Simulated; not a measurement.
# Mo6K2Te6, a composed functional: a self-consistent calculation at fixed positions

Program: an electronic-structure code (development build), plane waves with its own PAW datasets. The cell is a known structure type with other elements put in, then strained and with its atoms displaced. It was generated, and needn't be a real material.

## Input

Lengths are in Å, energies in eV and positions fractional. Keys for the starting density, mixing and convergence are left out.

```yaml
crystal:
  lattice:
    - [9.590442, 0.174056, 0.018116]
    - [-4.644484, 8.439029, -0.049958]
    - [0.008806, -0.022957, 4.653976]
  atoms:
    - { symbol: Mo, position: [0.16546, 0.141967, 0.222772] }
    - { symbol: Mo, position: [0.031156, 0.172386, 0.746034] }
    - { symbol: Mo, position: [0.854217, 0.035958, 0.246575] }
    - { symbol: Mo, position: [0.830278, 0.864713, 0.766881] }
    - { symbol: Mo, position: [0.962713, 0.822767, 0.233261] }
    - { symbol: Mo, position: [0.138817, 0.962711, 0.754792] }
    - { symbol: K, position: [0.66621, 0.322475, 0.251505] }
    - { symbol: K, position: [0.338144, 0.675524, 0.751897] }
    - { symbol: Te, position: [0.075987, 0.373423, 0.242872] }
    - { symbol: Te, position: [0.69182, 0.068265, 0.738528] }
    - { symbol: Te, position: [0.628122, 0.695494, 0.263727] }
    - { symbol: Te, position: [0.927341, 0.626896, 0.71614] }
    - { symbol: Te, position: [0.309079, 0.937506, 0.246281] }
    - { symbol: Te, position: [0.369015, 0.293546, 0.756238] }
kpoints:
  mp_grid: { grid: [2, 2, 4], shift: [0.0, 0.5, 0.5] }
magnetization:
  spin_polarized: false
scf:
  occupations: { method: methfessel_paxton, width: 0.2386 }
  lower_state_search: "off"
hamiltonian:
  pseudopotentials: { kind: paw }
  xc: { exchange: rpw86, correlation: pbe }
basis:
  ecutwfc: 420
```

## Result

- Free energy: -75287.6615 eV per cell, -5377.6901 eV per atom (its zero depends on the PAW datasets)
- Energy extrapolated to zero smearing: -75287.6679 eV per cell
- Valence electrons: 198
- k-points at the start of the run: 8
- Spin: not polarised

Electrons near each atom are the smooth valence density's integral over a sphere (radii in Å: Mo 1.40, K 1.40, Te 1.40). The spheres may overlap, only waves up to 11 Å⁻¹ are summed, and the values aren't ionic charges.

| Atom | Electrons |
|---|---|
| Mo 1 | 12.79 |
| Mo 2 | 12.77 |
| Mo 3 | 12.72 |
| Mo 4 | 12.79 |
| Mo 5 | 12.73 |
| Mo 6 | 12.74 |
| K 7 | 7.84 |
| K 8 | 7.83 |
| Te 9 | 14.21 |
| Te 10 | 14.21 |
| Te 11 | 14.17 |
| Te 12 | 14.19 |
| Te 13 | 14.19 |
| Te 14 | 14.18 |

Long-wave Fourier components of the smooth valence density, as its integral over the cell times exp(-iG·r), in electrons:

| h k l | d, Å | Re | Im |
|---|---|---|---|
| 0 1 0 | 8.522 | 43.6 | -0.89 |
| 1 0 0 | 8.486 | 41.1 | 0.69 |
| 1 -1 0 | 8.230 | 40.7 | 0.39 |
| 1 1 0 | 4.966 | -6.36 | 0.30 |
| 1 -2 0 | 4.812 | -5.41 | -0.17 |
| 2 -1 0 | 4.793 | -1.45 | 0.10 |
| 0 0 1 | 4.654 | 1.17 | -0.11 |
| 0 2 0 | 4.261 | -8.33 | -2.11 |
| 2 0 0 | 4.243 | -6.85 | 0.20 |
| 2 -2 0 | 4.115 | -7.54 | 0.65 |
| 0 1 -1 | 4.101 | 1.79 | -3.66 |
| 1 0 -1 | 4.083 | 3.24 | -4.11 |
| 1 0 1 | 4.078 | -0.59 | -3.65 |
| 0 1 1 | 4.068 | 5.60 | -0.99 |

This state isn't known to be the ground state.
